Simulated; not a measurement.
# ErP, PBE +U: a self-consistent calculation at fixed positions

Program: an electronic-structure code (development build), plane waves with its own PAW datasets. The cell is a known structure type with other elements put in, at an estimated volume. It was generated, and needn't be a real material.

## Input

Lengths are in Å, energies in eV and positions fractional. Keys for the starting density, mixing and convergence are left out.

```yaml
crystal:
  lattice:
    - [0.0, 2.80753403, 2.80753403]
    - [2.80753403, 0.0, 2.80753403]
    - [2.80753403, 2.80753403, 0.0]
  atoms:
    - { symbol: Er, position: [0.0, 0.0, 0.0], spin: 3.0 }
    - { symbol: P, position: [0.5, 0.5, 0.5] }
kpoints:
  mp_grid: { grid: [6, 6, 6], shift: [0.0, 0.0, 0.0] }
magnetization:
  spin_polarized: true
scf:
  occupations: { method: gaussian, width: 0.0187 }
hamiltonian:
  pseudopotentials: { kind: paw }
  xc: pbe
  hubbard:
    projectors: all-electron-ortho-atomic
    sites: [{ species: Er, l: f, u_eff: 3.05 }]
basis:
  ecutwfc: 420
```

## Result

- Free energy: -12845.4628 eV per cell, -6422.7314 eV per atom (its zero depends on the PAW datasets)
- Energy extrapolated to zero smearing: -12845.4627 eV per cell
- Valence electrons: 27
- k-points at the start of the run: 112 (the crystal's symmetry wasn't imposed)
- Spin: collinear
- Total spin moment of the cell: about 3.0 μB

Electrons near each atom are the smooth valence density's integral over a sphere (radii in Å: Er 1.40, P 1.39). The spheres may overlap, only waves up to 11 Å⁻¹ are summed, and the values aren't ionic charges. The spin moments are the program's own, from other spheres that don't overlap.

| Atom | Electrons | Spin moment, μB |
|---|---|---|
| Er 1 | 19.84 | 2.94 |
| P 2 | 4.66 | 0.00 |

Eigenvalues of the Hubbard occupation matrices (spin up; spin down):

- Er 1 4f: 1.00 1.00 1.00 1.00 1.00 1.00 1.00; 0.02 0.04 0.04 1.00 1.00 1.00 1.00

Long-wave Fourier components of the smooth valence density, as its integral over the cell times exp(-iG·r), in electrons:

| h k l | d, Å | Re | Im |
|---|---|---|---|
| 0 0 1 | 3.242 | 12.9 | 0.00 |
| 0 1 0 | 3.242 | 12.9 | 0.00 |
| 1 0 0 | 3.242 | 12.9 | 0.00 |
| 1 1 1 | 3.242 | 12.9 | 0.00 |
| 0 1 1 | 2.808 | 15.3 | 0.00 |
| 1 0 1 | 2.808 | 15.3 | 0.00 |
| 1 1 0 | 2.808 | 15.3 | 0.00 |
| 0 1 -1 | 1.985 | 10.3 | 0.00 |
| 1 0 -1 | 1.985 | 10.3 | 0.00 |
| 1 1 2 | 1.985 | 10.3 | 0.00 |
| 1 2 1 | 1.985 | 10.3 | 0.00 |
| 1 -1 0 | 1.985 | 10.3 | 0.00 |
| 2 1 1 | 1.985 | 10.3 | 0.00 |
| 0 1 2 | 1.693 | 8.21 | 0.00 |

This state isn't known to be the ground state. An open f shell has many self-consistent states, and a run often ends in a higher one.
